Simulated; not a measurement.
# Se4Nb2Eu2, PBE: a self-consistent calculation at fixed positions

Program: an electronic-structure code (development build), plane waves with its own PAW datasets. The cell is a known structure type with other elements put in, then strained and with its atoms displaced. It was generated, and needn't be a real material.

## Input

Lengths are in Å, energies in eV and positions fractional. Keys for the starting density, mixing and convergence are left out.

```yaml
crystal:
  lattice:
    - [1.832499, 3.196079, -0.001374]
    - [-1.758118, 3.153135, 0.019553]
    - [-0.090271, 0.045276, 15.526587]
  atoms:
    - { symbol: Se, position: [0.313744, 0.354874, 0.138257] }
    - { symbol: Se, position: [0.686948, 0.628645, 0.646453] }
    - { symbol: Se, position: [0.334099, 0.316994, 0.361122] }
    - { symbol: Se, position: [0.646276, 0.682428, 0.848785] }
    - { symbol: Nb, position: [0.993794, 0.015235, 0.258639] }
    - { symbol: Nb, position: [0.016175, 0.985159, 0.737314] }
    - { symbol: Eu, position: [0.020418, 0.936156, 0.00923] }
    - { symbol: Eu, position: [0.007193, 0.953145, 0.498796] }
kpoints:
  mp_grid: { grid: [6, 6, 2], shift: [0.0, 0.0, 0.0] }
magnetization:
  spin_polarized: false
scf:
  occupations: { method: fermi_dirac }
  lower_state_search: "off"
hamiltonian:
  pseudopotentials: { kind: paw }
  xc: pbe
basis:
  ecutwfc: 420
```

## Result

- Free energy: -48508.7355 eV per cell, -6063.5919 eV per atom (its zero depends on the PAW datasets)
- Energy extrapolated to zero smearing: -48507.9051 eV per cell
- Valence electrons: 124
- k-points at the start of the run: 40
- Spin: not polarised

Electrons near each atom are the smooth valence density's integral over a sphere (radii in Å: Se 1.40, Nb 1.40, Eu 1.40). The spheres may overlap, only waves up to 11 Å⁻¹ are summed, and the values aren't ionic charges.

| Atom | Electrons |
|---|---|
| Se 1 | 15.17 |
| Se 2 | 15.38 |
| Se 3 | 15.26 |
| Se 4 | 15.11 |
| Nb 5 | 11.20 |
| Nb 6 | 11.41 |
| Eu 7 | 14.87 |
| Eu 8 | 14.86 |

Long-wave Fourier components of the smooth valence density, as its integral over the cell times exp(-iG·r), in electrons:

| h k l | d, Å | Re | Im |
|---|---|---|---|
| 0 0 1 | 15.526 | -2.05 | 0.14 |
| 0 0 2 | 7.763 | -6.41 | -2.41 |
| 0 0 3 | 5.175 | 3.49 | -7.44 |
| 0 0 4 | 3.881 | -4.60 | -3.00 |
| 1 1 0 | 3.174 | 11.9 | 3.47 |
| 1 0 0 | 3.157 | 13.0 | -2.92 |
| 1 1 1 | 3.113 | 29.5 | 1.87 |
| 1 1 -1 | 3.106 | -31.0 | 0.52 |
| 0 0 5 | 3.105 | -3.65 | -4.96 |
| 1 0 -1 | 3.098 | 28.0 | -0.34 |
| 0 1 0 | 3.093 | 8.83 | 5.99 |
| 1 0 1 | 3.089 | -31.0 | -4.26 |
| 0 1 1 | 3.041 | -30.5 | 1.11 |
| 0 1 -1 | 3.026 | 28.8 | 4.47 |

This state isn't known to be the ground state.
